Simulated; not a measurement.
# DyCd2, r2SCAN: a self-consistent calculation at fixed positions

Program: an electronic-structure code (development build), plane waves with its own PAW datasets. The cell is disordered. It was generated, and needn't be a real material.

## Input

Lengths are in Å, energies in eV and positions fractional. Keys for the starting density, mixing and convergence are left out.

```yaml
crystal:
  lattice:
    - [4.454334, 0.396181, -1.453541]
    - [0.986197, 4.49202, -0.914324]
    - [-0.905141, 0.450972, 4.469315]
  atoms:
    - { symbol: Dy, position: [0.190075, 0.636101, 0.962839] }
    - { symbol: Cd, position: [0.337934, 0.063829, 0.576286] }
    - { symbol: Cd, position: [0.711919, 0.991845, 0.259002] }
kpoints:
  mp_grid: { grid: [5, 4, 5], shift: [0.0, 0.0, 0.0] }
magnetization:
  spin_polarized: false
scf:
  occupations: { method: fermi_dirac }
  lower_state_search: standard
hamiltonian:
  pseudopotentials: { kind: paw }
  xc: r2scan
basis:
  ecutwfc: 500
```

## Result

- Free energy: -27150.0322 eV per cell, -9050.0107 eV per atom (its zero depends on the PAW datasets)
- Energy extrapolated to zero smearing: -27149.8504 eV per cell
- Valence electrons: 60
- k-points at the start of the run: 51
- Spin: not polarised

Electrons near each atom are the smooth valence density's integral over a sphere (radii in Å: Dy 1.40, Cd 1.40). The spheres may overlap, only waves up to 11 Å⁻¹ are summed, and the values aren't ionic charges.

| Atom | Electrons |
|---|---|
| Dy 1 | 17.78 |
| Cd 2 | 18.92 |
| Cd 3 | 18.97 |

Long-wave Fourier components of the smooth valence density, as its integral over the cell times exp(-iG·r), in electrons:

| h k l | d, Å | Re | Im |
|---|---|---|---|
| 0 1 0 | 4.407 | 21.3 | 6.19 |
| 0 0 1 | 4.017 | -0.40 | -5.05 |
| 1 0 0 | 3.913 | -6.45 | -11.8 |
| 1 0 -1 | 3.834 | -11.6 | -3.52 |
| 1 1 0 | 3.531 | -9.91 | 18.0 |
| 1 1 -1 | 3.400 | 1.91 | 18.3 |
| 0 1 1 | 3.017 | -18.9 | 4.25 |
| 0 1 -1 | 2.923 | -20.3 | 23.0 |
| 1 -1 -1 | 2.560 | -24.8 | 14.5 |
| 1 -1 0 | 2.553 | -14.6 | 3.60 |
| 1 0 1 | 2.316 | 25.7 | -0.96 |
| 2 1 -1 | 2.315 | 21.3 | -21.6 |
| 1 0 -2 | 2.266 | 6.90 | -29.6 |
| 1 1 1 | 2.248 | 23.0 | 13.6 |

This state isn't known to be the ground state.
